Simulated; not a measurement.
# Ir3, ωPBEh: a self-consistent calculation at fixed positions

Program: an electronic-structure code (development build), plane waves with its own PAW datasets. The cell is a crystal's, with a point defect. It was generated, and needn't be a real material.

## Input

Lengths are in Å, energies in eV and positions fractional. Keys for the starting density, mixing and convergence are left out.

```yaml
crystal:
  lattice:
    - [-1.956724, 0.003563, 1.940196]
    - [1.971091, -3.894404, 1.947438]
    - [1.978094, 3.908533, 1.968692]
  atoms:
    - { symbol: Ir, position: [0.044425, 0.097652, 0.074592] }
    - { symbol: Ir, position: [0.94664, 0.51985, 0.417724] }
    - { symbol: Ir, position: [0.54588, 0.022729, 0.558194] }
kpoints:
  mp_grid: { grid: [4, 2, 2], shift: [0, 0, 0] }
magnetization:
  spin_polarized: false
scf:
  occupations: { method: fermi_dirac }
hamiltonian:
  pseudopotentials: { kind: paw }
  xc: wpbeh
basis:
  ecutwfc: 420
```

## Result

The hybrid ran on the mesh above. Its free energy and density were then corrected to a 6×4×4 mesh, by adding the change that a PBE run showed between the two meshes.

- Free energy: -35774.4315 eV per cell, -11924.8105 eV per atom (its zero depends on the PAW datasets)
- Valence electrons: 51
- k-points at the start of the run: 12
- Spin: not polarised

Electrons near each atom are the smooth valence density's integral over a sphere (radii in Å: Ir 1.40). The spheres may overlap, only waves up to 11 Å⁻¹ are summed, and the values aren't ionic charges.

| Atom | Electrons |
|---|---|
| Ir 1 | 16.18 |
| Ir 2 | 16.20 |
| Ir 3 | 15.92 |

Long-wave Fourier components of the smooth valence density, as its integral over the cell times exp(-iG·r), in electrons:

| h k l | d, Å | Re | Im |
|---|---|---|---|
| 0 0 1 | 4.540 | -12.0 | -7.79 |
| 0 1 0 | 4.518 | 10.7 | -7.86 |
| 0 1 -1 | 3.901 | 9.79 | -11.7 |
| 0 1 1 | 2.781 | 4.76 | -0.21 |
| 1 0 0 | 2.756 | 8.44 | 3.09 |
| 1 -1 0 | 2.361 | -7.00 | 0.44 |
| 1 0 -1 | 2.361 | 7.35 | 3.42 |
| 0 1 -2 | 2.361 | 10.2 | 13.3 |
| 0 2 -1 | 2.351 | -7.35 | -0.76 |
| 1 0 1 | 2.350 | 6.35 | -15.0 |
| 1 1 0 | 2.344 | -9.26 | -4.32 |
| 0 0 2 | 2.270 | 12.8 | -4.37 |
| 0 2 0 | 2.259 | 15.9 | -10.2 |
| 1 -1 1 | 2.253 | 16.6 | 1.41 |

This state isn't known to be the ground state.
